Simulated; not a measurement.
# Li4Co4As6, r2SCAN: a self-consistent calculation at fixed positions

Program: an electronic-structure code (development build), plane waves with its own PAW datasets. The cell is a known structure type with other elements put in, then strained and with its atoms displaced. It was generated, and needn't be a real material.

## Input

Lengths are in Å, energies in eV and positions fractional. Keys for the starting density, mixing and convergence are left out.

```yaml
crystal:
  lattice:
    - [0.142158, 3.959225, -0.018011]
    - [7.037206, -1.710945, 0.071474]
    - [-0.830083, 1.988801, -8.682734]
  atoms:
    - { symbol: Li, position: [0.257638, 0.896575, 0.346372] }
    - { symbol: Li, position: [0.739285, 0.152085, 0.689347] }
    - { symbol: Li, position: [0.398809, 0.749276, 0.943011] }
    - { symbol: Li, position: [0.564026, 0.217236, 0.026084] }
    - { symbol: Co, position: [0.007719, 0.777405, 0.686243] }
    - { symbol: Co, position: [0.954734, 0.257863, 0.30308] }
    - { symbol: Co, position: [0.451007, 0.45931, 0.649524] }
    - { symbol: Co, position: [0.573086, 0.5345, 0.381927] }
    - { symbol: As, position: [0.046767, 0.059909, 0.877976] }
    - { symbol: As, position: [0.876021, 0.99241, 0.124459] }
    - { symbol: As, position: [0.185992, 0.488392, 0.186267] }
    - { symbol: As, position: [0.863585, 0.499742, 0.798096] }
    - { symbol: As, position: [0.396306, 0.222581, 0.460378] }
    - { symbol: As, position: [0.611575, 0.799872, 0.532686] }
kpoints:
  mp_grid: { grid: [5, 3, 2], shift: [0.5, 0.0, 0.5] }
magnetization:
  spin_polarized: false
scf:
  occupations: { method: fermi_dirac }
  lower_state_search: "off"
hamiltonian:
  pseudopotentials: { kind: paw }
  xc: r2scan
basis:
  ecutwfc: 500
```

## Result

- Free energy: -50535.7709 eV per cell, -3609.6979 eV per atom (its zero depends on the PAW datasets)
- Energy extrapolated to zero smearing: -50535.6223 eV per cell
- Valence electrons: 170
- k-points at the start of the run: 15
- Spin: not polarised

Electrons near each atom are the smooth valence density's integral over a sphere (radii in Å: Li 1.40, Co 1.39, As 1.40). The spheres may overlap, only waves up to 11 Å⁻¹ are summed, and the values aren't ionic charges.

| Atom | Electrons |
|---|---|
| Li 1 | 2.68 |
| Li 2 | 2.76 |
| Li 3 | 2.49 |
| Li 4 | 2.80 |
| Co 5 | 16.71 |
| Co 6 | 17.10 |
| Co 7 | 16.83 |
| Co 8 | 16.78 |
| As 9 | 14.25 |
| As 10 | 14.21 |
| As 11 | 14.29 |
| As 12 | 14.20 |
| As 13 | 14.33 |
| As 14 | 14.30 |

Long-wave Fourier components of the smooth valence density, as its integral over the cell times exp(-iG·r), in electrons:

| h k l | d, Å | Re | Im |
|---|---|---|---|
| 0 0 1 | 8.665 | -28.3 | 2.28 |
| 0 1 0 | 7.049 | -19.4 | -7.27 |
| 0 1 -1 | 5.797 | 45.4 | -4.32 |
| 0 1 1 | 5.190 | -3.12 | -4.30 |
| 0 0 2 | 4.333 | -19.5 | -0.41 |
| 0 1 -2 | 3.891 | 1.88 | 5.55 |
| 1 0 0 | 3.803 | 11.0 | 8.14 |
| 1 0 1 | 3.769 | 34.6 | 1.23 |
| 1 -1 1 | 3.679 | 20.2 | 15.5 |
| 1 -1 0 | 3.620 | 36.8 | 7.22 |
| 0 2 0 | 3.525 | 15.6 | 3.93 |
| 0 1 2 | 3.519 | 43.8 | 1.78 |
| 0 2 -1 | 3.401 | 32.9 | -9.70 |
| 1 0 -1 | 3.252 | 40.0 | -4.29 |

This state isn't known to be the ground state.
